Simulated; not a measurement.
# Au12Zn3, PBE: a self-consistent calculation at fixed positions

Program: an electronic-structure code (development build), plane waves with its own PAW datasets. The cell is a crystal's, with a point defect. It was generated, and needn't be a real material.

## Input

Lengths are in Å, energies in eV and positions fractional. Keys for the starting density, mixing and convergence are left out.

```yaml
crystal:
  lattice:
    - [-0.041793, 5.61056, 0.161222]
    - [8.372029, -2.867576, -0.10861]
    - [0.018814, -0.161482, -5.731889]
  atoms:
    - { symbol: Au, position: [0.484816, 0.481814, 0.730731] }
    - { symbol: Au, position: [0.996388, 0.499453, 0.264607] }
    - { symbol: Au, position: [0.491739, 0.504333, 0.249769] }
    - { symbol: Au, position: [0.001955, 0.504709, 0.754901] }
    - { symbol: Zn, position: [0.389285, 0.731168, 0.018222] }
    - { symbol: Zn, position: [0.129215, 0.269502, 0.49368] }
    - { symbol: Zn, position: [0.858721, 0.722947, 0.494101] }
    - { symbol: Au, position: [0.175388, 0.325022, 0.009382] }
    - { symbol: Au, position: [0.326718, 0.659068, 0.501268] }
    - { symbol: Au, position: [0.825877, 0.660298, 0.988366] }
    - { symbol: Au, position: [0.668704, 0.331336, 0.492984] }
    - { symbol: Au, position: [0.189717, 0.003843, 0.691801] }
    - { symbol: Au, position: [0.311323, 0.993984, 0.178864] }
    - { symbol: Au, position: [0.823984, 0.999181, 0.316918] }
    - { symbol: Au, position: [0.714037, 0.009339, 0.819915] }
kpoints:
  mp_grid: { grid: [4, 2, 3], shift: [0.0, 0.0, 0.5] }
magnetization:
  spin_polarized: false
scf:
  occupations: { method: methfessel_paxton, width: 0.0595 }
  lower_state_search: "off"
hamiltonian:
  pseudopotentials: { kind: paw }
  xc: pbe
basis:
  ecutwfc: 420
```

## Result

- Free energy: -167738.4036 eV per cell, -11182.5602 eV per atom (its zero depends on the PAW datasets)
- Energy extrapolated to zero smearing: -167738.4034 eV per cell
- Valence electrons: 264
- k-points at the start of the run: 14
- Spin: not polarised

Electrons near each atom are the smooth valence density's integral over a sphere (radii in Å: Au 1.40, Zn 1.40). The spheres may overlap, only waves up to 11 Å⁻¹ are summed, and the values aren't ionic charges.

| Atom | Electrons |
|---|---|
| Au 1 | 18.52 |
| Au 2 | 18.56 |
| Au 3 | 18.59 |
| Au 4 | 18.48 |
| Zn 5 | 11.24 |
| Zn 6 | 11.36 |
| Zn 7 | 11.28 |
| Au 8 | 18.21 |
| Au 9 | 18.52 |
| Au 10 | 18.30 |
| Au 11 | 18.34 |
| Au 12 | 17.72 |
| Au 13 | 17.67 |
| Au 14 | 17.77 |
| Au 15 | 17.66 |

Long-wave Fourier components of the smooth valence density, as its integral over the cell times exp(-iG·r), in electrons:

| h k l | d, Å | Re | Im |
|---|---|---|---|
| 0 1 0 | 8.350 | -40.1 | 7.98 |
| 0 0 1 | 5.725 | -12.2 | -2.05 |
| 1 -1 0 | 5.336 | 11.5 | 8.99 |
| 1 0 0 | 5.289 | 8.67 | -8.42 |
| 0 1 1 | 4.735 | 8.69 | 10.8 |
| 0 1 -1 | 4.709 | 4.50 | 9.11 |
| 0 2 0 | 4.175 | 59.7 | -4.74 |
| 1 -1 -1 | 4.017 | -0.18 | 5.20 |
| 1 0 -1 | 3.989 | 0.36 | -8.46 |
| 1 -2 0 | 3.978 | -6.00 | 7.41 |
| 1 1 0 | 3.921 | -5.29 | -3.84 |
| 1 -1 1 | 3.799 | 5.49 | 7.68 |
| 1 0 1 | 3.788 | -2.04 | -4.52 |
| 0 2 1 | 3.383 | 8.22 | -0.33 |

This state isn't known to be the ground state.
